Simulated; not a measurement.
# Cl8Th2, a composed functional: a self-consistent calculation at fixed positions

Program: an electronic-structure code (development build), plane waves with its own PAW datasets. The cell is strained, with displaced atoms. It was generated, and needn't be a real material.

## Input

Lengths are in Å, energies in eV and positions fractional. Keys for the starting density, mixing and convergence are left out.

```yaml
crystal:
  lattice:
    - [-4.247733, 4.271859, 3.638908]
    - [4.290016, -4.266596, 3.680991]
    - [4.231098, 4.24996, -3.632925]
  atoms:
    - { symbol: Cl, position: [0.366263, 0.777947, 0.576619] }
    - { symbol: Cl, position: [0.797385, 0.747384, 0.414829] }
    - { symbol: Cl, position: [0.73206, 0.816394, 0.956252] }
    - { symbol: Cl, position: [0.791468, 0.353546, 0.039161] }
    - { symbol: Cl, position: [0.633325, 0.1923, 0.451672] }
    - { symbol: Cl, position: [0.209984, 0.658625, 0.934405] }
    - { symbol: Cl, position: [0.249238, 0.180621, 0.07806] }
    - { symbol: Cl, position: [0.18393, 0.237116, 0.553021] }
    - { symbol: Th, position: [0.884542, 0.153453, 0.762402] }
    - { symbol: Th, position: [0.104377, 0.85767, 0.2519] }
kpoints:
  mp_grid: { grid: [3, 3, 3], shift: [0.0, 0.0, 0.0] }
magnetization:
  spin_polarized: false
scf:
  occupations: { method: fermi_dirac }
  lower_state_search: "off"
hamiltonian:
  pseudopotentials: { kind: paw }
  xc:
    exchange: { pbe: { weight: 1.0, kappa: 0.486, mu: 0.1036 } }
    correlation: pbe
basis:
  ecutwfc: 420
```

## Result

- Free energy: -34417.2230 eV per cell, -3441.7223 eV per atom (its zero depends on the PAW datasets)
- Energy extrapolated to zero smearing: -34417.2230 eV per cell
- Valence electrons: 80
- k-points at the start of the run: 14
- Spin: not polarised

Electrons near each atom are the smooth valence density's integral over a sphere (radii in Å: Cl 1.28, Th 1.40). The spheres may overlap, only waves up to 11 Å⁻¹ are summed, and the values aren't ionic charges.

| Atom | Electrons |
|---|---|
| Cl 1 | 6.19 |
| Cl 2 | 6.27 |
| Cl 3 | 6.22 |
| Cl 4 | 6.31 |
| Cl 5 | 6.25 |
| Cl 6 | 6.21 |
| Cl 7 | 6.23 |
| Cl 8 | 6.27 |
| Th 9 | 8.54 |
| Th 10 | 8.54 |

Long-wave Fourier components of the smooth valence density, as its integral over the cell times exp(-iG·r), in electrons:

| h k l | d, Å | Re | Im |
|---|---|---|---|
| 1 -1 0 | 6.037 | -0.73 | 1.20 |
| 0 0 1 | 6.014 | 1.03 | -0.38 |
| 0 1 0 | 5.584 | 11.3 | 0.35 |
| 1 0 0 | 5.556 | 11.1 | 0.59 |
| 0 1 -1 | 5.548 | -11.3 | 1.79 |
| 1 0 -1 | 5.521 | 9.17 | 2.25 |
| 1 -1 1 | 4.261 | -19.4 | -4.24 |
| 1 -1 -1 | 4.260 | 17.4 | 4.13 |
| 1 1 -1 | 3.660 | -2.20 | -3.39 |
| 1 -2 0 | 3.398 | 4.46 | -0.32 |
| 0 1 1 | 3.391 | -0.27 | -0.55 |
| 1 -2 1 | 3.390 | 1.68 | 0.94 |
| 1 0 1 | 3.385 | 3.23 | -0.02 |
| 2 -1 0 | 3.379 | 3.01 | -1.48 |

This state isn't known to be the ground state.
